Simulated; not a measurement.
# Cs2Au6Mn2, r2SCAN: a self-consistent calculation at fixed positions

Program: an electronic-structure code (development build), plane waves with its own PAW datasets. The cell is a known structure type with other elements put in, at an estimated volume. It was generated, and needn't be a real material.

## Input

Lengths are in Å, energies in eV and positions fractional. Keys for the starting density, mixing and convergence are left out.

```yaml
crystal:
  lattice:
    - [3.370065, 5.837123, 0.0]
    - [-3.370065, 5.837123, 0.0]
    - [0.0, 0.0, 5.618325]
  atoms:
    - { symbol: Cs, position: [0.3333, 0.3334, 0.75] }
    - { symbol: Cs, position: [0.6666, 0.6667, 0.25] }
    - { symbol: Au, position: [0.15754, 0.15754, 0.25] }
    - { symbol: Au, position: [0.84246, 0.31508, 0.75] }
    - { symbol: Au, position: [0.68492, 0.15754, 0.25] }
    - { symbol: Au, position: [0.84246, 0.84246, 0.75] }
    - { symbol: Au, position: [0.15754, 0.68492, 0.25] }
    - { symbol: Au, position: [0.31508, 0.84246, 0.75] }
    - { symbol: Mn, position: [0.0, 0.0, 0.0] }
    - { symbol: Mn, position: [0.0, 0.0, 0.5] }
kpoints:
  mp_grid: { grid: [3, 3, 3], shift: [0.0, 0.0, 0.0] }
magnetization:
  spin_polarized: false
scf:
  occupations: { method: methfessel_paxton, width: 0.015 }
  lower_state_search: "off"
hamiltonian:
  pseudopotentials: { kind: paw }
  xc: r2scan
basis:
  ecutwfc: 500
```

## Result

- Free energy: -98151.9500 eV per cell, -9815.1950 eV per atom (its zero depends on the PAW datasets)
- Energy extrapolated to zero smearing: -98151.9501 eV per cell
- Valence electrons: 162
- k-points at the start of the run: 8
- Spin: not polarised

Electrons near each atom are the smooth valence density's integral over a sphere (radii in Å: Cs 1.40, Au 1.40, Mn 1.40). The spheres may overlap, only waves up to 11 Å⁻¹ are summed, and the values aren't ionic charges.

| Atom | Electrons |
|---|---|
| Cs 1 | 6.74 |
| Cs 2 | 6.74 |
| Au 3 | 18.06 |
| Au 4 | 18.06 |
| Au 5 | 18.06 |
| Au 6 | 18.06 |
| Au 7 | 18.06 |
| Au 8 | 18.06 |
| Mn 9 | 15.69 |
| Mn 10 | 15.69 |

Long-wave Fourier components of the smooth valence density, as its integral over the cell times exp(-iG·r), in electrons:

| h k l | d, Å | Re | Im |
|---|---|---|---|
| 0 1 0 | 5.837 | 43.7 | 0.00 |
| 1 0 0 | 5.837 | 43.7 | 0.00 |
| 1 1 0 | 5.837 | 43.7 | 0.00 |
| 0 1 1 | 4.048 | -13.5 | 0.00 |
| 0 1 -1 | 4.048 | 13.5 | 0.00 |
| 1 0 1 | 4.048 | -13.5 | 0.00 |
| 1 0 -1 | 4.048 | 13.5 | 0.00 |
| 1 1 1 | 4.048 | 13.4 | 0.00 |
| 1 1 -1 | 4.048 | -13.4 | 0.00 |
| 1 -1 0 | 3.370 | 4.41 | 0.00 |
| 1 2 0 | 3.370 | 4.40 | 0.00 |
| 2 1 0 | 3.370 | 4.40 | 0.00 |
| 0 2 0 | 2.919 | -16.1 | 0.00 |
| 2 0 0 | 2.919 | -16.1 | 0.00 |

This state isn't known to be the ground state.
